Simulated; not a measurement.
# Rh2Pb4, HSE06: a self-consistent calculation at fixed positions

Program: an electronic-structure code (development build), plane waves with its own PAW datasets. The cell matches entry 1524519 of the Crystallography Open Database, at 0.996 times its volume per atom.

## Input

Lengths are in Å, energies in eV and positions fractional. Keys for the starting density, mixing and convergence are left out.

```yaml
crystal:
  lattice:
    - [-3.33292706, 3.33292706, 2.91194152]
    - [3.33292706, -3.33292706, 2.91194152]
    - [3.33292706, 3.33292706, -2.91194152]
  atoms:
    - { symbol: Rh, position: [0.25, 0.25, 0.0] }
    - { symbol: Rh, position: [0.75, 0.75, 0.0] }
    - { symbol: Pb, position: [0.666, 0.166, 0.832] }
    - { symbol: Pb, position: [0.166, 0.334, 0.5] }
    - { symbol: Pb, position: [0.334, 0.834, 0.168] }
    - { symbol: Pb, position: [0.834, 0.666, 0.5] }
kpoints:
  mp_grid: { grid: [3, 3, 2], shift: [0, 0, 0] }
magnetization:
  spin_polarized: false
scf:
  occupations: { method: fermi_dirac }
hamiltonian:
  pseudopotentials: { kind: paw }
  xc: hse06
basis:
  ecutwfc: 420
```

## Result

The hybrid ran on the mesh above. Its free energy and density were then corrected to a 4×4×4 mesh, by adding the change that a PBE run showed between the two meshes.

- Free energy: -60450.7914 eV per cell, -10075.1319 eV per atom (its zero depends on the PAW datasets)
- Valence electrons: 90
- k-points at the start of the run: 8
- Spin: not polarised

Electrons near each atom are the smooth valence density's integral over a sphere (radii in Å: Rh 1.40, Pb 1.40). The spheres may overlap, only waves up to 11 Å⁻¹ are summed, and the values aren't ionic charges.

| Atom | Electrons |
|---|---|
| Rh 1 | 16.31 |
| Rh 2 | 16.31 |
| Pb 3 | 12.07 |
| Pb 4 | 12.06 |
| Pb 5 | 12.07 |
| Pb 6 | 12.06 |

Long-wave Fourier components of the smooth valence density, as its integral over the cell times exp(-iG·r), in electrons:

| h k l | d, Å | Re | Im |
|---|---|---|---|
| 0 0 1 | 4.713 | 17.4 | 0.00 |
| 1 -1 0 | 4.713 | 17.4 | 0.00 |
| 1 -1 1 | 3.333 | 7.11 | 0.00 |
| 1 -1 -1 | 3.333 | 7.11 | 0.00 |
| 1 1 -1 | 2.912 | 8.01 | 0.00 |
| 2 -1 0 | 2.654 | 19.6 | 0.00 |
| 0 1 1 | 2.654 | 19.6 | 0.00 |
| 0 1 -2 | 2.654 | -19.6 | 0.00 |
| 1 0 1 | 2.654 | -19.6 | 0.00 |
| 1 0 -2 | 2.654 | 19.6 | 0.00 |
| 1 -2 0 | 2.654 | -19.6 | 0.00 |
| 1 -2 1 | 2.654 | 19.6 | 0.00 |
| 2 -1 -1 | 2.654 | -19.6 | 0.00 |
| 0 2 -1 | 2.477 | -23.9 | 0.00 |

This state isn't known to be the ground state.
